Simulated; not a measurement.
# F6CrCs2, r2SCAN: a self-consistent calculation at fixed positions

Program: an electronic-structure code (development build), plane waves with its own PAW datasets. The cell is a known structure type with other elements put in, at an estimated volume. It was generated, and needn't be a real material.

## Input

Lengths are in Å, energies in eV and positions fractional. Keys for the starting density, mixing and convergence are left out.

```yaml
crystal:
  lattice:
    - [2.990752, 5.180131, 0.0]
    - [-2.990752, 5.180131, 0.0]
    - [0.0, 0.0, 4.691396]
  atoms:
    - { symbol: F, position: [0.1617, 0.6766, 0.7724] }
    - { symbol: F, position: [0.1617, 0.1617, 0.7724] }
    - { symbol: F, position: [0.6766, 0.1617, 0.7724] }
    - { symbol: F, position: [0.8383, 0.3234, 0.2276] }
    - { symbol: F, position: [0.3234, 0.8383, 0.2276] }
    - { symbol: F, position: [0.8383, 0.8383, 0.2276] }
    - { symbol: Cr, position: [0.0, 0.0, 0.0], spin: 3.0 }
    - { symbol: Cs, position: [0.3333, 0.3334, 0.3007] }
    - { symbol: Cs, position: [0.6667, 0.6666, 0.6993] }
kpoints:
  mp_grid: { grid: [4, 4, 4], shift: [0.0, 0.0, 0.0] }
magnetization:
  spin_polarized: true
scf:
  occupations: { method: gaussian, width: 0.0115 }
hamiltonian:
  pseudopotentials: { kind: paw }
  xc: r2scan
basis:
  ecutwfc: 500
```

## Result

- Free energy: -19621.3020 eV per cell, -2180.1447 eV per atom (its zero depends on the PAW datasets)
- Energy extrapolated to zero smearing: -19621.3020 eV per cell
- Valence electrons: 74
- k-points at the start of the run: 36 (the crystal's symmetry wasn't imposed)
- Spin: collinear
- Total spin moment of the cell: about 2.0 μB

Electrons near each atom are the smooth valence density's integral over a sphere (radii in Å: F 0.96, Cr 1.40, Cs 1.40). The spheres may overlap, only waves up to 11 Å⁻¹ are summed, and the values aren't ionic charges. The spin moments are the program's own, from other spheres that don't overlap.

| Atom | Electrons | Spin moment, μB |
|---|---|---|
| F 1 | 6.68 | -0.02 |
| F 2 | 6.68 | -0.03 |
| F 3 | 6.68 | -0.02 |
| F 4 | 6.68 | -0.02 |
| F 5 | 6.68 | -0.02 |
| F 6 | 6.68 | -0.03 |
| Cr 7 | 13.49 | 1.85 |
| Cs 8 | 6.73 | -0.01 |
| Cs 9 | 6.73 | -0.01 |

Long-wave Fourier components of the smooth valence density, as the integral over the cell of the density times exp(-iG·r), in electrons:

| h k l | d, Å | Re | Im |
|---|---|---|---|
| 0 1 0 | 5.180 | 13.5 | 0.00 |
| 1 0 0 | 5.180 | 13.5 | 0.00 |
| 1 1 0 | 5.180 | 13.5 | 0.00 |
| 0 0 1 | 4.691 | 13.1 | 0.00 |
| 0 1 1 | 3.477 | 14.9 | 0.00 |
| 0 1 -1 | 3.477 | 9.08 | 0.00 |
| 1 0 1 | 3.477 | 14.9 | 0.00 |
| 1 0 -1 | 3.477 | 9.08 | 0.00 |
| 1 1 1 | 3.477 | 9.11 | 0.00 |
| 1 1 -1 | 3.477 | 14.9 | 0.00 |
| 1 -1 0 | 2.991 | 4.04 | 0.00 |
| 1 2 0 | 2.991 | 4.11 | 0.00 |
| 2 1 0 | 2.991 | 4.11 | 0.00 |
| 0 2 0 | 2.590 | -8.88 | 0.00 |

This state isn't known to be the ground state.
